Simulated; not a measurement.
# Ge2La2S2, r2SCAN with spin-orbit coupling: a self-consistent calculation at fixed positions

Program: an electronic-structure code (development build), plane waves with its own PAW datasets. The cell is a known structure type with other elements put in, at an estimated volume. It was generated, and needn't be a real material.

## Input

Lengths are in Å, energies in eV and positions fractional. Keys for the starting density, mixing and convergence are left out.

```yaml
crystal:
  lattice:
    - [0.0, 3.935066, 0.0]
    - [3.935066, 0.0, 0.0]
    - [1.967533, 1.967533, -8.556629]
  atoms:
    - { symbol: Ge, position: [0.5, 0.0, 0.0] }
    - { symbol: Ge, position: [0.0, 0.5, 0.0] }
    - { symbol: La, position: [0.1394, 0.1394, 0.7212] }
    - { symbol: La, position: [0.8606, 0.8606, 0.2788] }
    - { symbol: S, position: [0.3113, 0.3113, 0.3774] }
    - { symbol: S, position: [0.6887, 0.6887, 0.6226] }
kpoints:
  mp_grid: { grid: [5, 5, 2], shift: [0.5, 0.5, 0.0] }
magnetization:
  noncollinear: true
  spin_orbit: true
scf:
  occupations: { method: fermi_dirac }
hamiltonian:
  pseudopotentials: { kind: paw_fr }
  xc: r2scan
basis:
  ecutwfc: 500
```

## Result

- Free energy: -22921.3432 eV per cell, -3820.2239 eV per atom (its zero depends on the PAW datasets)
- Energy extrapolated to zero smearing: -22921.2771 eV per cell
- Valence electrons: 62
- k-points at the start of the run: 18
- Spin: spinor wavefunctions, with every site's spin moment under 0.01 μB

Electrons near each atom are the smooth valence density's integral over a sphere (radii in Å: Ge 1.40, La 1.40, S 1.32). The spheres may overlap, only waves up to 11 Å⁻¹ are summed, and the values aren't ionic charges.

| Atom | Electrons |
|---|---|
| Ge 1 | 12.91 |
| Ge 2 | 12.91 |
| La 3 | 8.27 |
| La 4 | 8.27 |
| S 5 | 5.44 |
| S 6 | 5.44 |

Long-wave Fourier components of the smooth valence density, as its integral over the cell times exp(-iG·r), in electrons:

| h k l | d, Å | Re | Im |
|---|---|---|---|
| 0 0 1 | 8.557 | 15.2 | 0.00 |
| 0 0 2 | 4.278 | 11.1 | 0.00 |
| 0 1 0 | 3.835 | 4.45 | 0.00 |
| 0 1 1 | 3.835 | 4.46 | 0.00 |
| 1 0 0 | 3.835 | 4.45 | 0.00 |
| 1 0 1 | 3.835 | 4.46 | 0.00 |
| 0 1 2 | 3.239 | -2.23 | 0.00 |
| 0 1 -1 | 3.239 | -2.23 | 0.00 |
| 1 0 2 | 3.239 | -2.23 | 0.00 |
| 1 0 -1 | 3.239 | -2.23 | 0.00 |
| 0 0 3 | 2.852 | 25.6 | 0.00 |
| 1 1 1 | 2.783 | -6.88 | 0.00 |
| 1 -1 0 | 2.783 | -6.88 | 0.00 |
| 1 1 0 | 2.646 | -22.1 | 0.00 |

A later search on this cell and these settings reached a state 1.8 meV per atom lower, so the state above isn't the ground state.
